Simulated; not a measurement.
# Zr2Gd2Sn2, PBE: a self-consistent calculation at fixed positions

Program: an electronic-structure code (development build), plane waves with its own PAW datasets. The cell is a known structure type with other elements put in, at an estimated volume. It was generated, and needn't be a real material.

## Input

Lengths are in Å, energies in eV and positions fractional. Keys for the starting density, mixing and convergence are left out.

```yaml
crystal:
  lattice:
    - [4.315786, 0.0, 0.0]
    - [0.0, 4.315786, 0.0]
    - [0.0, 0.0, 8.149433]
  atoms:
    - { symbol: Zr, position: [0.75, 0.25, 0.0] }
    - { symbol: Zr, position: [0.25, 0.75, 0.0] }
    - { symbol: Gd, position: [0.25, 0.25, 0.651] }
    - { symbol: Gd, position: [0.75, 0.75, 0.349] }
    - { symbol: Sn, position: [0.25, 0.25, 0.244] }
    - { symbol: Sn, position: [0.75, 0.75, 0.756] }
kpoints:
  mp_grid: { grid: [4, 4, 3], shift: [0.0, 0.0, 0.5] }
magnetization:
  spin_polarized: false
scf:
  occupations: { method: gaussian, width: 0.0414 }
  lower_state_search: "off"
hamiltonian:
  pseudopotentials: { kind: paw }
  xc: pbe
basis:
  ecutwfc: 420
```

## Result

- Free energy: -39068.5117 eV per cell, -6511.4186 eV per atom (its zero depends on the PAW datasets)
- Energy extrapolated to zero smearing: -39068.4854 eV per cell
- Valence electrons: 88
- k-points at the start of the run: 12
- Spin: not polarised

Electrons near each atom are the smooth valence density's integral over a sphere (radii in Å: Zr 1.40, Gd 1.40, Sn 1.40). The spheres may overlap, only waves up to 11 Å⁻¹ are summed, and the values aren't ionic charges.

| Atom | Electrons |
|---|---|
| Zr 1 | 10.14 |
| Zr 2 | 10.14 |
| Gd 3 | 15.83 |
| Gd 4 | 15.83 |
| Sn 5 | 12.56 |
| Sn 6 | 12.56 |

Long-wave Fourier components of the smooth valence density, as its integral over the cell times exp(-iG·r), in electrons:

| h k l | d, Å | Re | Im |
|---|---|---|---|
| 0 0 1 | 8.149 | 3.39 | 0.00 |
| 0 0 2 | 4.075 | -13.0 | 0.00 |
| 0 1 1 | 3.814 | 0.76 | 0.00 |
| 0 1 -1 | 3.814 | -0.76 | 0.00 |
| 1 0 1 | 3.814 | 0.76 | 0.00 |
| 1 0 -1 | 3.814 | -0.76 | 0.00 |
| 1 1 0 | 3.052 | -26.0 | 0.00 |
| 1 -1 0 | 3.052 | 26.0 | 0.00 |
| 0 1 2 | 2.963 | -20.8 | 0.00 |
| 0 1 -2 | 2.963 | 20.8 | 0.00 |
| 1 0 2 | 2.963 | -20.8 | 0.00 |
| 1 0 -2 | 2.963 | 20.8 | 0.00 |
| 1 1 1 | 2.858 | 22.2 | 0.00 |
| 1 1 -1 | 2.858 | 22.2 | 0.00 |

A later search on this cell and these settings reached a state 25 meV per atom lower, so the state above isn't the ground state.
